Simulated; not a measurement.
# Yb2C2N6H6, PBE: a self-consistent calculation at fixed positions

Program: an electronic-structure code (development build), plane waves with its own PAW datasets. The cell is disordered. It was generated, and needn't be a real material.

## Input

Lengths are in Å, energies in eV and positions fractional. Keys for the starting density, mixing and convergence are left out.

```yaml
crystal:
  lattice:
    - [5.238719, 1.765165, 0.253641]
    - [-3.797555, 4.47408, -0.543977]
    - [-0.914364, 0.767562, 5.290192]
  atoms:
    - { symbol: Yb, position: [0.038414, 0.90828, 0.641393] }
    - { symbol: Yb, position: [0.54361, 0.380108, 0.939759] }
    - { symbol: C, position: [0.93963, 0.250184, 0.199871] }
    - { symbol: C, position: [0.569084, 0.590823, 0.441425] }
    - { symbol: "N", position: [0.502179, 0.859618, 0.860719] }
    - { symbol: "N", position: [0.268822, 0.63037, 0.115928] }
    - { symbol: "N", position: [0.634048, 0.185926, 0.421033] }
    - { symbol: "N", position: [0.663755, 0.918003, 0.245132] }
    - { symbol: "N", position: [0.322117, 0.941489, 0.232277] }
    - { symbol: "N", position: [0.204913, 0.565967, 0.471234] }
    - { symbol: H, position: [0.896712, 0.301306, 0.747007] }
    - { symbol: H, position: [0.964761, 0.605151, 0.148649] }
    - { symbol: H, position: [0.095918, 0.412971, 0.939221] }
    - { symbol: H, position: [0.759724, 0.821653, 0.009141] }
    - { symbol: H, position: [0.961999, 0.295396, 0.504618] }
    - { symbol: H, position: [0.79565, 0.487327, 0.35642] }
kpoints:
  mp_grid: { grid: [4, 4, 4], shift: [0.0, 0.5, 0.5] }
magnetization:
  spin_polarized: false
scf:
  occupations: { method: fermi_dirac }
  lower_state_search: "off"
hamiltonian:
  pseudopotentials: { kind: paw }
  xc: pbe
basis:
  ecutwfc: 420
```

## Result

- Free energy: -30462.1034 eV per cell, -1903.8815 eV per atom (its zero depends on the PAW datasets)
- Energy extrapolated to zero smearing: -30461.9427 eV per cell
- Valence electrons: 92
- k-points at the start of the run: 32
- Spin: not polarised

Electrons near each atom are the smooth valence density's integral over a sphere (radii in Å: Yb 1.40, C 1.06, N 1.02, H 0.66). The spheres may overlap, only waves up to 11 Å⁻¹ are summed, and the values aren't ionic charges.

| Atom | Electrons |
|---|---|
| Yb 1 | 21.86 |
| Yb 2 | 21.90 |
| C 3 | 3.23 |
| C 4 | 3.22 |
| N 5 | 4.34 |
| N 6 | 4.44 |
| N 7 | 4.40 |
| N 8 | 4.42 |
| N 9 | 4.36 |
| N 10 | 4.37 |
| H 11 | 0.55 |
| H 12 | 0.53 |
| H 13 | 0.52 |
| H 14 | 0.53 |
| H 15 | 0.54 |
| H 16 | 0.52 |

Long-wave Fourier components of the smooth valence density, as its integral over the cell times exp(-iG·r), in electrons:

| h k l | d, Å | Re | Im |
|---|---|---|---|
| 0 1 0 | 5.438 | 2.48 | 2.83 |
| 0 0 1 | 5.378 | 3.38 | 8.10 |
| 1 0 0 | 5.135 | -7.23 | -0.01 |
| 1 -1 0 | 4.691 | 9.16 | -17.8 |
| 0 1 1 | 4.049 | -21.0 | -8.47 |
| 1 0 -1 | 3.761 | -27.4 | -3.17 |
| 1 -1 -1 | 3.757 | -17.1 | -20.9 |
| 1 0 1 | 3.669 | -24.8 | 12.2 |
| 0 1 -1 | 3.633 | -14.8 | -18.0 |
| 1 -1 1 | 3.348 | 17.2 | 13.4 |
| 1 1 0 | 3.194 | 30.7 | 12.1 |
| 1 -2 0 | 2.880 | 7.40 | -3.32 |
| 1 1 1 | 2.806 | -4.92 | 15.2 |
| 2 -1 0 | 2.743 | 4.60 | 5.77 |

This state isn't known to be the ground state.
